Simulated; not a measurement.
# Pd2Ca2Sb2Bi2Zn2, a composed functional: a self-consistent calculation at fixed positions

Program: an electronic-structure code (development build), plane waves with its own PAW datasets. The cell is a stack of two films. It was generated, and needn't be a real material.

## Input

Lengths are in Å, energies in eV and positions fractional. Keys for the starting density, mixing and convergence are left out.

```yaml
crystal:
  lattice:
    - [4.576355, 0.028261, 0.03051]
    - [2.2637, -3.914227, 0.067071]
    - [0.105806, -0.207491, 15.632089]
  atoms:
    - { symbol: Pd, position: [0.949174, 0.483927, 0.282236] }
    - { symbol: Pd, position: [0.331296, 0.764798, 0.062399] }
    - { symbol: Ca, position: [0.634878, 0.189404, 0.195564] }
    - { symbol: Ca, position: [0.664004, 0.12278, 0.447466] }
    - { symbol: Sb, position: [0.915961, 0.526357, 0.068051] }
    - { symbol: Sb, position: [0.307927, 0.780004, 0.305011] }
    - { symbol: Bi, position: [0.453631, 0.652103, 0.838582] }
    - { symbol: Bi, position: [0.720708, 0.962642, 0.607971] }
    - { symbol: Zn, position: [0.321251, 0.617135, 0.643426] }
    - { symbol: Zn, position: [0.740482, 0.899983, 0.903313] }
kpoints:
  mp_grid: { grid: [5, 5, 2], shift: [0.0, 0.5, 0.0] }
magnetization:
  spin_polarized: false
scf:
  occupations: { method: gaussian, width: 0.2622 }
  lower_state_search: "off"
hamiltonian:
  pseudopotentials: { kind: paw }
  xc: { exchange: { rpbe: 0.42, pbe: 0.58 }, correlation: lyp }
basis:
  ecutwfc: 420
```

## Result

- Free energy: -61972.8157 eV per cell, -6197.2816 eV per atom (its zero depends on the PAW datasets)
- Energy extrapolated to zero smearing: -61972.7080 eV per cell
- Valence electrons: 140
- k-points at the start of the run: 26
- Spin: not polarised

Electrons near each atom are the smooth valence density's integral over a sphere (radii in Å: Pd 1.40, Ca 1.40, Sb 1.40, Bi 1.40, Zn 1.40). The spheres may overlap, only waves up to 11 Å⁻¹ are summed, and the values aren't ionic charges.

| Atom | Electrons |
|---|---|
| Pd 1 | 17.44 |
| Pd 2 | 17.42 |
| Ca 3 | 8.59 |
| Ca 4 | 8.53 |
| Sb 5 | 13.31 |
| Sb 6 | 13.32 |
| Bi 7 | 12.88 |
| Bi 8 | 13.13 |
| Zn 9 | 11.23 |
| Zn 10 | 11.23 |

Long-wave Fourier components of the smooth valence density, as its integral over the cell times exp(-iG·r), in electrons:

| h k l | d, Å | Re | Im |
|---|---|---|---|
| 0 0 1 | 15.627 | 14.0 | -18.7 |
| 0 0 2 | 7.814 | -6.86 | -8.56 |
| 0 0 3 | 5.209 | 18.3 | 16.9 |
| 1 0 0 | 3.976 | -12.5 | 6.58 |
| 1 1 0 | 3.932 | 9.14 | 3.72 |
| 0 1 0 | 3.927 | -8.97 | 36.3 |
| 0 0 4 | 3.907 | -18.0 | -33.6 |
| 1 0 -1 | 3.854 | 4.40 | 14.3 |
| 1 0 1 | 3.852 | -2.32 | -21.3 |
| 1 1 1 | 3.836 | -17.8 | -10.6 |
| 0 1 1 | 3.833 | -19.3 | 27.8 |
| 1 1 -1 | 3.791 | 12.3 | -25.7 |
| 0 1 -1 | 3.785 | -0.50 | 4.59 |
| 1 1 2 | 3.548 | 4.33 | 3.75 |

This state isn't known to be the ground state.
